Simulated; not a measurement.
# SrO6B2SnGe, a composed functional: a self-consistent calculation at fixed positions

Program: an electronic-structure code (development build), plane waves with its own PAW datasets. The cell is a crystal's, with a point defect. It was generated, and needn't be a real material.

## Input

Lengths are in Å, energies in eV and positions fractional. Keys for the starting density, mixing and convergence are left out.

```yaml
crystal:
  lattice:
    - [2.575435, 4.483038, -0.007825]
    - [-2.603018, 4.498963, -0.044784]
    - [-2.552015, 1.4706, 5.824884]
  atoms:
    - { symbol: Sr, position: [0.993802, 0.997145, 3.2e-05] }
    - { symbol: O, position: [0.471654, 0.205006, 0.751374] }
    - { symbol: O, position: [0.335358, 0.722574, 0.738502] }
    - { symbol: O, position: [0.950815, 0.597814, 0.732418] }
    - { symbol: O, position: [0.536235, 0.779736, 0.256521] }
    - { symbol: O, position: [0.661991, 0.287093, 0.256652] }
    - { symbol: O, position: [0.057231, 0.396977, 0.268035] }
    - { symbol: B, position: [0.265006, 0.49148, 0.776939] }
    - { symbol: B, position: [0.726758, 0.535816, 0.213002] }
    - { symbol: Sn, position: [0.499485, 0.998068, 0.508446] }
    - { symbol: Ge, position: [0.074654, 0.740734, 0.49264] }
kpoints:
  mp_grid: { grid: [4, 5, 3], shift: [0.0, 0.0, 0.5] }
magnetization:
  spin_polarized: false
scf:
  occupations: { method: gaussian, width: 0.0135 }
  lower_state_search: "off"
hamiltonian:
  pseudopotentials: { kind: paw }
  xc:
    exchange: { pbe: { weight: 1.0, kappa: 0.758, mu: 0.1779 } }
    correlation: pbe
basis:
  ecutwfc: 420
```

## Result

- Free energy: -17472.7409 eV per cell, -1588.4310 eV per atom (its zero depends on the PAW datasets)
- Energy extrapolated to zero smearing: -17472.7409 eV per cell
- Valence electrons: 80
- k-points at the start of the run: 31
- Spin: not polarised

Electrons near each atom are the smooth valence density's integral over a sphere (radii in Å: Sr 1.40, O 0.95, B 1.15, Sn 1.40, Ge 1.40). The spheres may overlap, only waves up to 11 Å⁻¹ are summed, and the values aren't ionic charges.

| Atom | Electrons |
|---|---|
| Sr 1 | 7.97 |
| O 2 | 5.82 |
| O 3 | 5.91 |
| O 4 | 5.98 |
| O 5 | 5.90 |
| O 6 | 5.80 |
| O 7 | 5.77 |
| B 8 | 5.66 |
| B 9 | 5.25 |
| Sn 10 | 12.48 |
| Ge 11 | 14.06 |

Long-wave Fourier components of the smooth valence density, as its integral over the cell times exp(-iG·r), in electrons:

| h k l | d, Å | Re | Im |
|---|---|---|---|
| 0 0 1 | 5.851 | -17.5 | -0.29 |
| 1 1 0 | 4.363 | -4.04 | 10.5 |
| 1 0 0 | 4.342 | -0.18 | -4.97 |
| 0 1 1 | 4.338 | -7.98 | -10.4 |
| 0 1 0 | 4.033 | 4.03 | 11.6 |
| 1 1 1 | 3.979 | 0.37 | -10.2 |
| 1 0 -1 | 3.976 | -5.11 | 6.26 |
| 1 1 -1 | 3.157 | 20.0 | -7.73 |
| 1 0 1 | 3.143 | 12.9 | 4.03 |
| 0 1 2 | 3.113 | 22.9 | 9.07 |
| 0 0 2 | 2.926 | -6.76 | 0.19 |
| 0 1 -1 | 2.792 | 1.92 | -10.5 |
| 1 0 -2 | 2.753 | 8.90 | -5.26 |
| 1 1 2 | 2.750 | 2.72 | 9.37 |

This state isn't known to be the ground state.
